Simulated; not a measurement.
# Ca3SrMg8, r2SCAN: a self-consistent calculation at fixed positions

Program: an electronic-structure code (development build), plane waves with its own PAW datasets. The cell is a crystal's, with a point defect. It was generated, and needn't be a real material.

## Input

Lengths are in Å, energies in eV and positions fractional. Keys for the starting density, mixing and convergence are left out.

```yaml
crystal:
  lattice:
    - [3.219115, 5.480473, -0.013127]
    - [-3.232454, 5.488174, -0.001391]
    - [-0.019038, -0.013598, 10.357689]
  atoms:
    - { symbol: Ca, position: [0.291814, 0.394954, 0.094065] }
    - { symbol: Ca, position: [0.692247, 0.690346, 0.567483] }
    - { symbol: Ca, position: [0.338173, 0.347875, 0.404655] }
    - { symbol: Sr, position: [0.704646, 0.615475, 0.920161] }
    - { symbol: Mg, position: [0.022471, 0.97517, 0.989717] }
    - { symbol: Mg, position: [0.000455, 0.991609, 0.504301] }
    - { symbol: Mg, position: [0.837279, 0.813099, 0.23787] }
    - { symbol: Mg, position: [0.175535, 0.61534, 0.753331] }
    - { symbol: Mg, position: [0.41291, 0.712289, 0.279323] }
    - { symbol: Mg, position: [0.269462, 0.17802, 0.778445] }
    - { symbol: Mg, position: [0.866395, 0.38079, 0.243712] }
    - { symbol: Mg, position: [0.625752, 0.259677, 0.715818] }
kpoints:
  mp_grid: { grid: [3, 3, 2], shift: [0.5, 0.0, 0.0] }
magnetization:
  spin_polarized: false
scf:
  occupations: { method: fermi_dirac }
  lower_state_search: "off"
hamiltonian:
  pseudopotentials: { kind: paw }
  xc: r2scan
basis:
  ecutwfc: 500
```

## Result

- Free energy: -24429.4459 eV per cell, -2035.7872 eV per atom (its zero depends on the PAW datasets)
- Energy extrapolated to zero smearing: -24429.2979 eV per cell
- Valence electrons: 120
- k-points at the start of the run: 10
- Spin: not polarised

Electrons near each atom are the smooth valence density's integral over a sphere (radii in Å: Ca 1.40, Sr 1.40, Mg 1.40). The spheres may overlap, only waves up to 11 Å⁻¹ are summed, and the values aren't ionic charges.

| Atom | Electrons |
|---|---|
| Ca 1 | 8.41 |
| Ca 2 | 8.33 |
| Ca 3 | 8.37 |
| Sr 4 | 8.01 |
| Mg 5 | 8.75 |
| Mg 6 | 8.74 |
| Mg 7 | 8.87 |
| Mg 8 | 8.93 |
| Mg 9 | 8.93 |
| Mg 10 | 8.91 |
| Mg 11 | 8.93 |
| Mg 12 | 8.93 |

Long-wave Fourier components of the smooth valence density, as its integral over the cell times exp(-iG·r), in electrons:

| h k l | d, Å | Re | Im |
|---|---|---|---|
| 0 0 1 | 10.358 | -1.23 | -1.53 |
| 0 1 0 | 5.567 | -10.7 | 2.66 |
| 1 0 0 | 5.555 | 5.84 | -1.98 |
| 1 1 0 | 5.484 | 3.89 | 6.74 |
| 0 0 2 | 5.179 | -17.9 | 1.87 |
| 0 1 1 | 4.907 | 6.51 | 3.87 |
| 1 0 -1 | 4.905 | 0.01 | 0.11 |
| 0 1 -1 | 4.900 | -11.6 | -5.47 |
| 1 0 1 | 4.886 | 10.8 | -7.79 |
| 1 1 -1 | 4.852 | 3.84 | -1.11 |
| 1 1 1 | 4.841 | -7.36 | -1.63 |
| 1 0 -2 | 3.796 | 2.84 | 4.19 |
| 0 1 2 | 3.795 | 15.2 | 4.30 |
| 0 1 -2 | 3.788 | 16.4 | 3.36 |

This state isn't known to be the ground state.
